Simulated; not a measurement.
# Pt4Zr4Sn4, r2SCAN: a self-consistent calculation at fixed positions

Program: an electronic-structure code (development build), plane waves with its own PAW datasets. The cell is a known structure type with other elements put in, at an estimated volume. It was generated, and needn't be a real material.

## Input

Lengths are in Å, energies in eV and positions fractional. Keys for the starting density, mixing and convergence are left out.

```yaml
crystal:
  lattice:
    - [6.920577, 0.0, 0.0]
    - [0.0, 4.131911, 0.0]
    - [0.0, 0.0, 7.966963]
  atoms:
    - { symbol: Pt, position: [0.14473, 0.25, 0.06331] }
    - { symbol: Pt, position: [0.35527, 0.75, 0.56331] }
    - { symbol: Pt, position: [0.64473, 0.25, 0.43669] }
    - { symbol: Pt, position: [0.85527, 0.75, 0.93669] }
    - { symbol: Zr, position: [0.02709, 0.25, 0.68275] }
    - { symbol: Zr, position: [0.47291, 0.75, 0.18275] }
    - { symbol: Zr, position: [0.52709, 0.25, 0.81725] }
    - { symbol: Zr, position: [0.97291, 0.75, 0.31725] }
    - { symbol: Sn, position: [0.25502, 0.25, 0.3786] }
    - { symbol: Sn, position: [0.24498, 0.75, 0.8786] }
    - { symbol: Sn, position: [0.75502, 0.25, 0.1214] }
    - { symbol: Sn, position: [0.74498, 0.75, 0.6214] }
kpoints:
  mp_grid: { grid: [3, 4, 3], shift: [0.0, 0.0, 0.0] }
magnetization:
  spin_polarized: false
scf:
  occupations: { method: gaussian, width: 0.0925 }
  lower_state_search: "off"
hamiltonian:
  pseudopotentials: { kind: paw }
  xc: r2scan
basis:
  ecutwfc: 500
```

## Result

- Free energy: -91091.2205 eV per cell, -7590.9350 eV per atom (its zero depends on the PAW datasets)
- Energy extrapolated to zero smearing: -91091.2160 eV per cell
- Valence electrons: 176
- k-points at the start of the run: 12
- Spin: not polarised

Electrons near each atom are the smooth valence density's integral over a sphere (radii in Å: Pt 1.40, Zr 1.40, Sn 1.40). The spheres may overlap, only waves up to 11 Å⁻¹ are summed, and the values aren't ionic charges.

| Atom | Electrons |
|---|---|
| Pt 1 | 17.17 |
| Pt 2 | 17.17 |
| Pt 3 | 17.17 |
| Pt 4 | 17.17 |
| Zr 5 | 9.95 |
| Zr 6 | 9.95 |
| Zr 7 | 9.95 |
| Zr 8 | 9.95 |
| Sn 9 | 12.72 |
| Sn 10 | 12.72 |
| Sn 11 | 12.72 |
| Sn 12 | 12.72 |

Long-wave Fourier components of the smooth valence density, as the integral over the cell of the density times exp(-iG·r), in electrons:

| h k l | d, Å | Re | Im |
|---|---|---|---|
| 1 0 1 | 5.225 | 20.3 | 0.00 |
| 1 0 -1 | 5.225 | 20.3 | 0.00 |
| 0 0 2 | 3.983 | 18.9 | 0.00 |
| 0 1 1 | 3.668 | -19.8 | 0.00 |
| 0 1 -1 | 3.668 | 19.8 | 0.00 |
| 2 0 0 | 3.460 | -22.8 | 0.00 |
| 1 0 2 | 3.452 | 5.44 | 0.00 |
| 1 0 -2 | 3.452 | -5.44 | 0.00 |
| 1 1 1 | 3.241 | -7.02 | 0.00 |
| 1 1 -1 | 3.241 | -7.02 | 0.00 |
| 1 -1 1 | 3.241 | 7.02 | 0.00 |
| 1 -1 -1 | 3.241 | 7.02 | 0.00 |
| 2 0 1 | 3.174 | -8.17 | 0.00 |
| 2 0 -1 | 3.174 | 8.17 | 0.00 |

This state isn't known to be the ground state.
